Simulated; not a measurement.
# Gd4Sn2S10, a composed functional: a self-consistent calculation at fixed positions

Program: an electronic-structure code (development build), plane waves with its own PAW datasets. The cell is strained, with displaced atoms. It was generated, and needn't be a real material.

## Input

Lengths are in Å, energies in eV and positions fractional. Keys for the starting density, mixing and convergence are left out.

```yaml
crystal:
  lattice:
    - [7.906447, 0.142686, 0.139726]
    - [0.208319, 11.53281, -0.17228]
    - [0.069054, -0.058317, 3.808201]
  atoms:
    - { symbol: Gd, position: [0.455839, 0.171024, 0.520427] }
    - { symbol: Gd, position: [0.543695, 0.832952, 0.491249] }
    - { symbol: Gd, position: [0.962213, 0.328487, 0.498805] }
    - { symbol: Gd, position: [0.037099, 0.665319, 0.506952] }
    - { symbol: Sn, position: [5.5e-05, 0.999924, 0.00743] }
    - { symbol: Sn, position: [0.502167, 0.503943, 0.984208] }
    - { symbol: S, position: [0.833684, 0.092912, 0.508615] }
    - { symbol: S, position: [0.169685, 0.909623, 0.478952] }
    - { symbol: S, position: [0.318896, 0.415379, 0.509095] }
    - { symbol: S, position: [0.66957, 0.587319, 0.509638] }
    - { symbol: S, position: [0.167169, 0.194628, 0.007373] }
    - { symbol: S, position: [0.825029, 0.801756, 0.985687] }
    - { symbol: S, position: [0.664138, 0.303686, 0.017804] }
    - { symbol: S, position: [0.32723, 0.696285, 0.003846] }
    - { symbol: S, position: [0.498392, 0.997116, 0.011539] }
    - { symbol: S, position: [0.003656, 0.50574, 0.995684] }
kpoints:
  mp_grid: { grid: [3, 2, 5], shift: [0.5, 0.5, 0.0] }
magnetization:
  spin_polarized: false
scf:
  occupations: { method: fermi_dirac }
  lower_state_search: standard
hamiltonian:
  pseudopotentials: { kind: paw }
  xc: { exchange: r2scan, correlation: pbesol }
basis:
  ecutwfc: 500
```

## Result

- Free energy: -58605.4649 eV per cell, -3662.8416 eV per atom (its zero depends on the PAW datasets)
- Energy extrapolated to zero smearing: -58605.1653 eV per cell
- Valence electrons: 160
- k-points at the start of the run: 15
- Spin: not polarised

Electrons near each atom are the smooth valence density's integral over a sphere (radii in Å: Gd 1.40, Sn 1.40, S 1.32). The spheres may overlap, only waves up to 11 Å⁻¹ are summed, and the values aren't ionic charges.

| Atom | Electrons |
|---|---|
| Gd 1 | 15.69 |
| Gd 2 | 15.71 |
| Gd 3 | 15.69 |
| Gd 4 | 15.73 |
| Sn 5 | 12.16 |
| Sn 6 | 12.16 |
| S 7 | 5.41 |
| S 8 | 5.39 |
| S 9 | 5.35 |
| S 10 | 5.41 |
| S 11 | 5.41 |
| S 12 | 5.38 |
| S 13 | 5.36 |
| S 14 | 5.37 |
| S 15 | 5.45 |
| S 16 | 5.43 |

Long-wave Fourier components of the smooth valence density, as its integral over the cell times exp(-iG·r), in electrons:

| h k l | d, Å | Re | Im |
|---|---|---|---|
| 0 1 0 | 11.523 | -0.32 | 0.17 |
| 1 0 0 | 7.899 | 0.61 | -0.25 |
| 1 1 0 | 6.630 | -5.12 | -0.39 |
| 1 -1 0 | 6.406 | -3.08 | 0.71 |
| 0 2 0 | 5.761 | -5.03 | -1.27 |
| 1 2 0 | 4.739 | -7.77 | -1.52 |
| 1 -2 0 | 4.575 | 7.70 | 0.54 |
| 2 0 0 | 3.949 | 55.0 | -0.86 |
| 0 3 0 | 3.841 | -0.70 | 3.55 |
| 0 0 1 | 3.805 | -23.0 | 1.50 |
| 2 1 0 | 3.779 | 15.7 | 0.43 |
| 2 -1 0 | 3.694 | -15.6 | 0.99 |
| 0 1 -1 | 3.647 | -0.67 | 2.70 |
| 0 1 1 | 3.580 | 1.25 | -1.09 |

This state isn't known to be the ground state.
